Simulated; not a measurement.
# PrB6, LDA: a self-consistent calculation at fixed positions

Program: an electronic-structure code (development build), plane waves with its own PAW datasets. The cell is strained, with displaced atoms. It was generated, and needn't be a real material.

## Input

Lengths are in Å, energies in eV and positions fractional. Keys for the starting density, mixing and convergence are left out.

```yaml
crystal:
  lattice:
    - [4.160358, -0.118461, 0.047432]
    - [-0.118461, 3.972519, -0.009329]
    - [0.047432, -0.009329, 4.015769]
  atoms:
    - { symbol: Pr, position: [0.997554, 0.968716, 0.020954] }
    - { symbol: B, position: [0.538245, 0.499307, 0.186428] }
    - { symbol: B, position: [0.468839, 0.523068, 0.764602] }
    - { symbol: B, position: [0.217633, 0.484092, 0.482353] }
    - { symbol: B, position: [0.79647, 0.476089, 0.5591] }
    - { symbol: B, position: [0.511991, 0.204396, 0.538082] }
    - { symbol: B, position: [0.509648, 0.779427, 0.495376] }
kpoints:
  mp_grid: { grid: [4, 5, 5], shift: [0.0, 0.0, 0.0] }
magnetization:
  spin_polarized: false
scf:
  occupations: { method: gaussian, width: 0.1389 }
  lower_state_search: "off"
hamiltonian:
  pseudopotentials: { kind: paw }
  xc: lda
basis:
  ecutwfc: 420
```

## Result

- Free energy: -7651.4934 eV per cell, -1093.0705 eV per atom (its zero depends on the PAW datasets)
- Energy extrapolated to zero smearing: -7651.4313 eV per cell
- Valence electrons: 31
- k-points at the start of the run: 51
- Spin: not polarised

Electrons near each atom are the smooth valence density's integral over a sphere (radii in Å: Pr 1.40, B 1.15). The spheres may overlap, only waves up to 11 Å⁻¹ are summed, and the values aren't ionic charges.

| Atom | Electrons |
|---|---|
| Pr 1 | 10.46 |
| B 2 | 3.47 |
| B 3 | 4.32 |
| B 4 | 3.79 |
| B 5 | 3.73 |
| B 6 | 3.89 |
| B 7 | 4.02 |

Long-wave Fourier components of the smooth valence density, as its integral over the cell times exp(-iG·r), in electrons:

| h k l | d, Å | Re | Im |
|---|---|---|---|
| 1 0 0 | 4.154 | 0.93 | 0.44 |
| 0 0 1 | 4.015 | 0.93 | 0.07 |
| 0 1 0 | 3.967 | 0.67 | 1.38 |
| 1 -1 0 | 2.956 | 6.71 | -0.58 |
| 1 0 1 | 2.921 | 6.78 | -0.97 |
| 1 0 -1 | 2.854 | 6.63 | 1.15 |
| 0 1 -1 | 2.827 | 5.89 | 2.35 |
| 0 1 1 | 2.817 | 6.53 | 0.20 |
| 1 1 0 | 2.789 | 6.27 | 0.79 |
| 1 -1 1 | 2.403 | 5.19 | -1.57 |
| 1 -1 -1 | 2.359 | 4.89 | -0.38 |
| 1 1 1 | 2.305 | 4.50 | 0.34 |
| 1 1 -1 | 2.277 | 4.30 | 0.93 |
| 2 0 0 | 2.077 | 4.10 | -0.03 |

This state isn't known to be the ground state.
